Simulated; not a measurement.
# YB2Co3, PBE: a self-consistent calculation at fixed positions

Program: an electronic-structure code (development build), plane waves with its own PAW datasets. The cell is a known structure type with other elements put in, at an estimated volume. It was generated, and needn't be a real material.

## Input

Lengths are in Å, energies in eV and positions fractional. Keys for the starting density, mixing and convergence are left out.

```yaml
crystal:
  lattice:
    - [2.494635, 4.320832, 0.0]
    - [-2.494635, 4.320832, 0.0]
    - [0.0, 0.0, 3.017953]
  atoms:
    - { symbol: "Y", position: [0.0, 0.0, 0.0] }
    - { symbol: B, position: [0.3333, 0.3334, 0.0] }
    - { symbol: B, position: [0.6666, 0.6667, 0.0] }
    - { symbol: Co, position: [0.5, 0.5, 0.5] }
    - { symbol: Co, position: [0.5, 0.0, 0.5] }
    - { symbol: Co, position: [0.0, 0.5, 0.5] }
kpoints:
  mp_grid: { grid: [4, 4, 6], shift: [0.0, 0.0, 0.0] }
magnetization:
  spin_polarized: false
scf:
  occupations: { method: fermi_dirac }
  lower_state_search: "off"
hamiltonian:
  pseudopotentials: { kind: paw }
  xc: pbe
basis:
  ecutwfc: 420
```

## Result

- Free energy: -19541.9968 eV per cell, -3256.9995 eV per atom (its zero depends on the PAW datasets)
- Energy extrapolated to zero smearing: -19541.9417 eV per cell
- Valence electrons: 68
- k-points at the start of the run: 28
- Spin: not polarised

Electrons near each atom are the smooth valence density's integral over a sphere (radii in Å: Y 1.40, B 1.15, Co 1.39). The spheres may overlap, only waves up to 11 Å⁻¹ are summed, and the values aren't ionic charges.

| Atom | Electrons |
|---|---|
| Y 1 | 8.99 |
| B 2 | 3.03 |
| B 3 | 3.03 |
| Co 4 | 17.42 |
| Co 5 | 17.42 |
| Co 6 | 17.42 |

Long-wave Fourier components of the smooth valence density, as its integral over the cell times exp(-iG·r), in electrons:

| h k l | d, Å | Re | Im |
|---|---|---|---|
| 0 1 0 | 4.321 | -9.22 | 0.00 |
| 1 0 0 | 4.321 | -9.22 | 0.00 |
| 1 1 0 | 4.321 | -9.22 | 0.00 |
| 0 0 1 | 3.018 | -29.9 | 0.00 |
| 1 -1 0 | 2.495 | -5.38 | 0.00 |
| 1 2 0 | 2.495 | -5.38 | 0.00 |
| 2 1 0 | 2.495 | -5.38 | 0.00 |
| 0 1 1 | 2.474 | 14.4 | 0.00 |
| 0 1 -1 | 2.474 | 14.4 | 0.00 |
| 1 0 1 | 2.474 | 14.4 | 0.00 |
| 1 0 -1 | 2.474 | 14.4 | 0.00 |
| 1 1 1 | 2.474 | 14.4 | 0.00 |
| 1 1 -1 | 2.474 | 14.4 | 0.00 |
| 0 2 0 | 2.160 | 33.0 | 0.00 |

This state isn't known to be the ground state.
